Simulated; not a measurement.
# Pt4Na2, a composed functional: a self-consistent calculation at fixed positions

Program: an electronic-structure code (development build), plane waves with its own PAW datasets. The cell matches entry 2020042 of the Crystallography Open Database, at 1.029 times its volume per atom.

## Input

Lengths are in Å, energies in eV and positions fractional. Keys for the starting density, mixing and convergence are left out.

```yaml
crystal:
  lattice:
    - [0.0, 3.77693, 3.77693]
    - [3.77693, 0.0, 3.77693]
    - [3.77693, 3.77693, 0.0]
  atoms:
    - { symbol: Pt, position: [0.5, 0.5, 0.5] }
    - { symbol: Pt, position: [0.0, 0.5, 0.5] }
    - { symbol: Pt, position: [0.5, 0.5, 0.0] }
    - { symbol: Pt, position: [0.5, 0.0, 0.5] }
    - { symbol: Na, position: [0.125, 0.125, 0.125] }
    - { symbol: Na, position: [0.875, 0.875, 0.875] }
kpoints:
  mp_grid: { grid: [3, 3, 3], shift: [0, 0, 0] }
magnetization:
  spin_polarized: false
scf:
  occupations: { method: gaussian, width: 0.2139 }
hamiltonian:
  pseudopotentials: { kind: paw }
  xc:
    exchange: hjs_pbesol
    correlation: pbesol
    exx: { coeff: 0.207, omega: 0.158 }
basis:
  ecutwfc: 420
```

## Result

The hybrid ran on the mesh above. Its free energy and density were then corrected to a 4×4×4 mesh, by adding the change that a PBEsol run showed between the two meshes.

- Free energy: -52619.8317 eV per cell, -8769.9719 eV per atom (its zero depends on the PAW datasets)
- Valence electrons: 90
- k-points at the start of the run: 4
- Spin: not polarised

Electrons near each atom are the smooth valence density's integral over a sphere (radii in Å: Pt 1.40, Na 1.40). The spheres may overlap, only waves up to 11 Å⁻¹ are summed, and the values aren't ionic charges.

| Atom | Electrons |
|---|---|
| Pt 1 | 17.06 |
| Pt 2 | 17.06 |
| Pt 3 | 17.06 |
| Pt 4 | 17.06 |
| Na 5 | 8.36 |
| Na 6 | 8.36 |

Long-wave Fourier components of the smooth valence density, as its integral over the cell times exp(-iG·r), in electrons:

| h k l | d, Å | Re | Im |
|---|---|---|---|
| 0 0 1 | 4.361 | -17.3 | 0.00 |
| 0 1 0 | 4.361 | -17.3 | 0.00 |
| 1 0 0 | 4.361 | -17.3 | 0.00 |
| 1 1 1 | 4.361 | 17.3 | 0.00 |
| 0 1 -1 | 2.671 | 12.5 | 0.00 |
| 1 0 -1 | 2.671 | 12.5 | 0.00 |
| 1 1 2 | 2.671 | -12.5 | 0.00 |
| 1 2 1 | 2.671 | -12.5 | 0.00 |
| 1 -1 0 | 2.671 | 12.5 | 0.00 |
| 2 1 1 | 2.671 | -12.5 | 0.00 |
| 0 1 2 | 2.278 | -24.0 | 0.00 |
| 0 2 1 | 2.278 | -24.0 | 0.00 |
| 1 0 2 | 2.278 | -24.0 | 0.00 |
| 1 1 -1 | 2.278 | 24.0 | 0.00 |

This state isn't known to be the ground state.
